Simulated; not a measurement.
# CuZn, r2SCAN: a self-consistent calculation at fixed positions

Program: an electronic-structure code (development build), plane waves with its own PAW datasets. The cell matches entry 9008814 of the Crystallography Open Database, at 0.984 times its volume per atom.

## Input

Lengths are in Å, energies in eV and positions fractional. Keys for the starting density, mixing and convergence are left out.

```yaml
crystal:
  lattice:
    - [2.929544, 0.0, 0.0]
    - [0.0, 2.929544, 0.0]
    - [0.0, 0.0, 2.929544]
  atoms:
    - { symbol: Cu, position: [0.0, 0.0, 0.0] }
    - { symbol: Zn, position: [0.5, 0.5, 0.5] }
kpoints:
  mp_grid: { grid: [6, 6, 6], shift: [0.0, 0.0, 0.0] }
magnetization:
  spin_polarized: false
scf:
  occupations: { method: cold, width: 0.1135 }
  lower_state_search: "off"
hamiltonian:
  pseudopotentials: { kind: paw }
  xc: r2scan
basis:
  ecutwfc: 500
```

## Result

- Free energy: -9957.0325 eV per cell, -4978.5162 eV per atom (its zero depends on the PAW datasets)
- Energy extrapolated to zero smearing: -9957.0315 eV per cell
- Valence electrons: 31
- k-points at the start of the run: 20
- Spin: not polarised

Electrons near each atom are the smooth valence density's integral over a sphere (radii in Å: Cu 1.40, Zn 1.40). The spheres may overlap, only waves up to 11 Å⁻¹ are summed, and the values aren't ionic charges.

| Atom | Electrons |
|---|---|
| Cu 1 | 18.93 |
| Zn 2 | 11.75 |

Long-wave Fourier components of the smooth valence density, as its integral over the cell times exp(-iG·r), in electrons:

| h k l | d, Å | Re | Im |
|---|---|---|---|
| 0 0 1 | 2.929 | 6.09 | 0.00 |
| 0 1 0 | 2.929 | 6.09 | 0.00 |
| 1 0 0 | 2.929 | 6.09 | 0.00 |
| 0 1 1 | 2.071 | 18.2 | 0.00 |
| 0 1 -1 | 2.071 | 18.2 | 0.00 |
| 1 0 1 | 2.071 | 18.2 | 0.00 |
| 1 0 -1 | 2.071 | 18.2 | 0.00 |
| 1 1 0 | 2.071 | 18.2 | 0.00 |
| 1 -1 0 | 2.071 | 18.2 | 0.00 |
| 1 1 1 | 1.691 | 4.32 | 0.00 |
| 1 1 -1 | 1.691 | 4.32 | 0.00 |
| 1 -1 1 | 1.691 | 4.32 | 0.00 |
| 1 -1 -1 | 1.691 | 4.32 | 0.00 |
| 0 0 2 | 1.465 | 13.1 | 0.00 |

This state isn't known to be the ground state.
